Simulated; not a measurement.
# Ho2Cd4, r2SCAN: a self-consistent calculation at fixed positions

Program: an electronic-structure code (development build), plane waves with its own PAW datasets. The cell is a known structure type with other elements put in, at an estimated volume. It was generated, and needn't be a real material.

## Input

Lengths are in Å, energies in eV and positions fractional. Keys for the starting density, mixing and convergence are left out.

```yaml
crystal:
  lattice:
    - [3.66447801, 7.32895601, 3.66447801]
    - [3.66447801, 0.0, 3.66447801]
    - [-3.66447801, 0.0, 3.66447801]
  atoms:
    - { symbol: Ho, position: [0.0, 0.0, 0.0], spin: 4.0 }
    - { symbol: Ho, position: [0.5, 0.0, 0.5], spin: -4.0 }
    - { symbol: Cd, position: [0.25, 0.25, 0.0] }
    - { symbol: Cd, position: [0.75, 0.25, 0.5] }
    - { symbol: Cd, position: [0.25, 0.75, 0.5] }
    - { symbol: Cd, position: [0.75, 0.75, 0.0] }
kpoints:
  mp_grid: { grid: [3, 4, 4], shift: [0.5, 0.0, 0.0] }
magnetization:
  spin_polarized: true
scf:
  occupations: { method: fermi_dirac }
hamiltonian:
  pseudopotentials: { kind: paw }
  xc: r2scan
basis:
  ecutwfc: 500
```

## Result

- Free energy: -55735.9601 eV per cell, -9289.3267 eV per atom (its zero depends on the PAW datasets)
- Energy extrapolated to zero smearing: -55735.8108 eV per cell
- Valence electrons: 122
- k-points at the start of the run: 21
- Spin: collinear
- Total spin moment of the cell: about 0.0 μB

Electrons near each atom are the smooth valence density's integral over a sphere (radii in Å: Ho 1.40, Cd 1.40). The spheres may overlap, only waves up to 11 Å⁻¹ are summed, and the values aren't ionic charges. The spin moments are the program's own, from other spheres that don't overlap.

| Atom | Electrons | Spin moment, μB |
|---|---|---|
| Ho 1 | 18.80 | 3.56 |
| Ho 2 | 18.80 | -3.56 |
| Cd 3 | 18.71 | 0.00 |
| Cd 4 | 18.71 | 0.00 |
| Cd 5 | 18.71 | 0.00 |
| Cd 6 | 18.71 | 0.00 |

Long-wave Fourier components of the smooth valence density, as the integral over the cell of the density times exp(-iG·r), in electrons:

| h k l | d, Å | Re | Im |
|---|---|---|---|
| 0 1 0 | 4.231 | 32.3 | 0.00 |
| 1 0 1 | 4.231 | 32.3 | 0.00 |
| 1 0 -1 | 4.231 | 32.3 | 0.00 |
| 2 1 0 | 4.231 | 32.3 | 0.00 |
| 1 1 1 | 3.664 | -30.1 | 0.00 |
| 1 1 -1 | 3.664 | -30.1 | 0.00 |
| 2 0 0 | 3.664 | -30.1 | 0.00 |
| 0 0 2 | 2.591 | 72.5 | 0.00 |
| 2 2 0 | 2.591 | 72.5 | 0.00 |
| 1 -1 1 | 2.591 | 72.5 | 0.00 |
| 1 -1 -1 | 2.591 | 72.5 | 0.00 |
| 3 1 1 | 2.591 | 72.5 | 0.00 |
| 3 1 -1 | 2.591 | 72.5 | 0.00 |
| 0 1 2 | 2.210 | 21.1 | 0.00 |

This state isn't known to be the ground state. An open f shell has many self-consistent states, and a run often ends in a higher one.
